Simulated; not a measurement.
# H3NiCa, r2SCANh: a self-consistent calculation at fixed positions

Program: an electronic-structure code (development build), plane waves with its own PAW datasets. The cell is a crystal's, with a point defect. It was generated, and needn't be a real material.

## Input

Lengths are in Å, energies in eV and positions fractional. Keys for the starting density, mixing and convergence are left out.

```yaml
crystal:
  lattice:
    - [3.665162, -0.006492, -0.034216]
    - [-0.006492, 3.65942, 0.036787]
    - [-0.034216, 0.036787, 3.618586]
  atoms:
    - { symbol: H, position: [0.505726, 0.011546, 0.004055] }
    - { symbol: H, position: [0.005794, 0.503555, 0.005417] }
    - { symbol: H, position: [0.989618, 0.00755, 0.499711] }
    - { symbol: Ni, position: [0.508334, 0.511457, 0.507057] }
    - { symbol: Ca, position: [0.013312, 0.997366, 0.998213] }
kpoints:
  mp_grid: { grid: [3, 3, 3], shift: [0, 0, 0] }
magnetization:
  spin_polarized: false
scf:
  occupations: { method: methfessel_paxton, width: 0.0204 }
hamiltonian:
  pseudopotentials: { kind: paw }
  xc: r2scanh
basis:
  ecutwfc: 500
```

## Result

The hybrid ran on the mesh above. Its free energy and density were then corrected to a 5×5×5 mesh, by adding the change that an r2SCAN run showed between the two meshes.

- Free energy: -7708.9088 eV per cell, -1541.7818 eV per atom (its zero depends on the PAW datasets)
- Valence electrons: 31
- k-points at the start of the run: 14
- Spin: not polarised

Electrons near each atom are the smooth valence density's integral over a sphere (radii in Å: H 0.66, Ni 1.38, Ca 1.40). The spheres may overlap, only waves up to 11 Å⁻¹ are summed, and the values aren't ionic charges.

| Atom | Electrons |
|---|---|
| H 1 | 0.69 |
| H 2 | 0.69 |
| H 3 | 0.69 |
| Ni 4 | 16.96 |
| Ca 5 | 9.20 |

Long-wave Fourier components of the smooth valence density, as its integral over the cell times exp(-iG·r), in electrons:

| h k l | d, Å | Re | Im |
|---|---|---|---|
| 1 0 0 | 3.665 | -7.29 | 0.29 |
| 0 1 0 | 3.659 | -7.26 | 1.08 |
| 0 0 1 | 3.618 | -7.28 | 0.67 |
| 1 0 -1 | 2.599 | 16.9 | -0.61 |
| 0 1 1 | 2.599 | 16.9 | -1.33 |
| 1 -1 0 | 2.594 | 16.9 | -0.18 |
| 1 1 0 | 2.585 | 16.8 | -1.77 |
| 1 0 1 | 2.551 | 16.7 | -1.62 |
| 0 1 -1 | 2.547 | 16.7 | -0.33 |
| 1 -1 -1 | 2.136 | -8.83 | -1.26 |
| 1 1 1 | 2.104 | -8.58 | 1.74 |
| 1 1 -1 | 2.102 | -8.70 | 0.62 |
| 1 -1 1 | 2.081 | -8.68 | -0.11 |
| 2 0 0 | 1.832 | 14.3 | -1.58 |

This state isn't known to be the ground state.
